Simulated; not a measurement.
# PdCoHg2, r2SCAN: a self-consistent calculation at fixed positions

Program: an electronic-structure code (development build), plane waves with its own PAW datasets. The cell is a known structure type with other elements put in, at an estimated volume. It was generated, and needn't be a real material.

## Input

Lengths are in Å, energies in eV and positions fractional. Keys for the starting density, mixing and convergence are left out.

```yaml
crystal:
  lattice:
    - [1.760777, 3.049753, 0.0]
    - [-1.760777, 3.049753, 0.0]
    - [0.0, -2.033168, 7.377316]
  atoms:
    - { symbol: Pd, position: [0.0, 0.0, 0.0] }
    - { symbol: Co, position: [0.5, 0.5, 0.5] }
    - { symbol: Hg, position: [0.11215, 0.11215, 0.33645] }
    - { symbol: Hg, position: [0.88785, 0.88785, 0.66355] }
kpoints:
  mp_grid: { grid: [6, 6, 3], shift: [0.5, 0.5, 0.0] }
magnetization:
  spin_polarized: false
scf:
  occupations: { method: fermi_dirac }
  lower_state_search: "off"
hamiltonian:
  pseudopotentials: { kind: paw }
  xc: r2scan
basis:
  ecutwfc: 500
```

## Result

- Free energy: -39768.1296 eV per cell, -9942.0324 eV per atom (its zero depends on the PAW datasets)
- Energy extrapolated to zero smearing: -39768.0620 eV per cell
- Valence electrons: 75
- k-points at the start of the run: 33
- Spin: not polarised

Electrons near each atom are the smooth valence density's integral over a sphere (radii in Å: Pd 1.40, Co 1.39, Hg 1.40). The spheres may overlap, only waves up to 11 Å⁻¹ are summed, and the values aren't ionic charges.

| Atom | Electrons |
|---|---|
| Pd 1 | 17.22 |
| Co 2 | 17.42 |
| Hg 3 | 18.95 |
| Hg 4 | 18.95 |

Long-wave Fourier components of the smooth valence density, as its integral over the cell times exp(-iG·r), in electrons:

| h k l | d, Å | Re | Im |
|---|---|---|---|
| 0 0 1 | 7.377 | -18.3 | 0.00 |
| 0 0 2 | 3.689 | 13.9 | 0.00 |
| 1 1 -1 | 3.021 | 18.1 | 0.00 |
| 0 1 0 | 3.021 | 18.1 | 0.00 |
| 1 0 0 | 3.021 | 18.1 | 0.00 |
| 1 0 -1 | 2.940 | 28.0 | 0.00 |
| 1 1 0 | 2.940 | 28.0 | 0.00 |
| 0 1 -1 | 2.940 | 28.0 | 0.00 |
| 0 1 1 | 2.671 | 1.15 | 0.00 |
| 1 0 1 | 2.671 | 1.15 | 0.00 |
| 1 1 -2 | 2.671 | 1.14 | 0.00 |
| 1 1 1 | 2.511 | -21.0 | 0.00 |
| 0 1 -2 | 2.511 | -21.0 | 0.00 |
| 1 0 -2 | 2.511 | -21.0 | 0.00 |

This state isn't known to be the ground state.
